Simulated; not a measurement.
# F6Cs2NbK, PBEsol with spin-orbit coupling: a self-consistent calculation at fixed positions

Program: an electronic-structure code (development build), plane waves with its own PAW datasets. The cell is a known structure type with other elements put in, at an estimated volume. It was generated, and needn't be a real material.

## Input

Lengths are in Å, energies in eV and positions fractional. Keys for the starting density, mixing and convergence are left out.

```yaml
crystal:
  lattice:
    - [0.0, 6.114974, 0.0]
    - [6.114974, 0.0, 0.0]
    - [3.057487, 3.057487, -4.482418]
  atoms:
    - { symbol: F, position: [0.218, 0.218, 0.564] }
    - { symbol: F, position: [0.782, 0.782, 0.436] }
    - { symbol: F, position: [0.21, 0.21, 0.0] }
    - { symbol: F, position: [0.21, 0.79, 0.0] }
    - { symbol: F, position: [0.79, 0.79, 0.0] }
    - { symbol: F, position: [0.79, 0.21, 0.0] }
    - { symbol: Cs, position: [0.25, 0.75, 0.5] }
    - { symbol: Cs, position: [0.75, 0.25, 0.5] }
    - { symbol: Nb, position: [0.0, 0.0, 0.0] }
    - { symbol: K, position: [0.5, 0.5, 0.0] }
kpoints:
  mp_grid: { grid: [4, 4, 4], shift: [0.0, 0.0, 0.5] }
magnetization:
  noncollinear: true
  spin_orbit: true
scf:
  occupations: { method: methfessel_paxton, width: 0.0447 }
hamiltonian:
  pseudopotentials: { kind: paw_fr }
  xc: pbesol
basis:
  ecutwfc: 420
```

## Result

- Free energy: -22002.3212 eV per cell, -2200.2321 eV per atom (its zero depends on the PAW datasets)
- Energy extrapolated to zero smearing: -22002.3201 eV per cell
- Valence electrons: 82
- k-points at the start of the run: 64 (the crystal's symmetry wasn't imposed)
- Spin: spinor wavefunctions, with every site's spin moment under 0.01 μB

Electrons near each atom are the smooth valence density's integral over a sphere (radii in Å: F 0.96, Cs 1.40, Nb 1.40, K 1.40). The spheres may overlap, only waves up to 11 Å⁻¹ are summed, and the values aren't ionic charges.

| Atom | Electrons |
|---|---|
| F 1 | 6.76 |
| F 2 | 6.76 |
| F 3 | 6.83 |
| F 4 | 6.83 |
| F 5 | 6.83 |
| F 6 | 6.83 |
| Cs 7 | 6.72 |
| Cs 8 | 6.72 |
| Nb 9 | 13.50 |
| K 10 | 7.96 |

Long-wave Fourier components of the smooth valence density, as its integral over the cell times exp(-iG·r), in electrons:

| h k l | d, Å | Re | Im |
|---|---|---|---|
| 0 1 0 | 5.052 | 11.9 | 0.00 |
| 0 1 1 | 5.052 | 11.9 | 0.00 |
| 1 0 0 | 5.052 | 11.9 | 0.00 |
| 1 0 1 | 5.052 | 11.9 | 0.00 |
| 0 0 1 | 4.482 | 19.0 | 0.00 |
| 1 1 1 | 4.324 | 19.7 | 0.00 |
| 1 -1 0 | 4.324 | 19.7 | 0.00 |
| 1 1 0 | 3.112 | 9.79 | 0.00 |
| 1 1 2 | 3.112 | 9.79 | 0.00 |
| 1 -1 1 | 3.112 | 9.79 | 0.00 |
| 1 -1 -1 | 3.112 | 9.79 | 0.00 |
| 0 2 1 | 3.058 | 10.0 | 0.00 |
| 2 0 1 | 3.058 | 10.0 | 0.00 |
| 0 1 2 | 2.685 | 0.75 | 0.00 |

A later search on this cell and these settings reached a state 40 meV per atom lower, so the state above isn't the ground state.
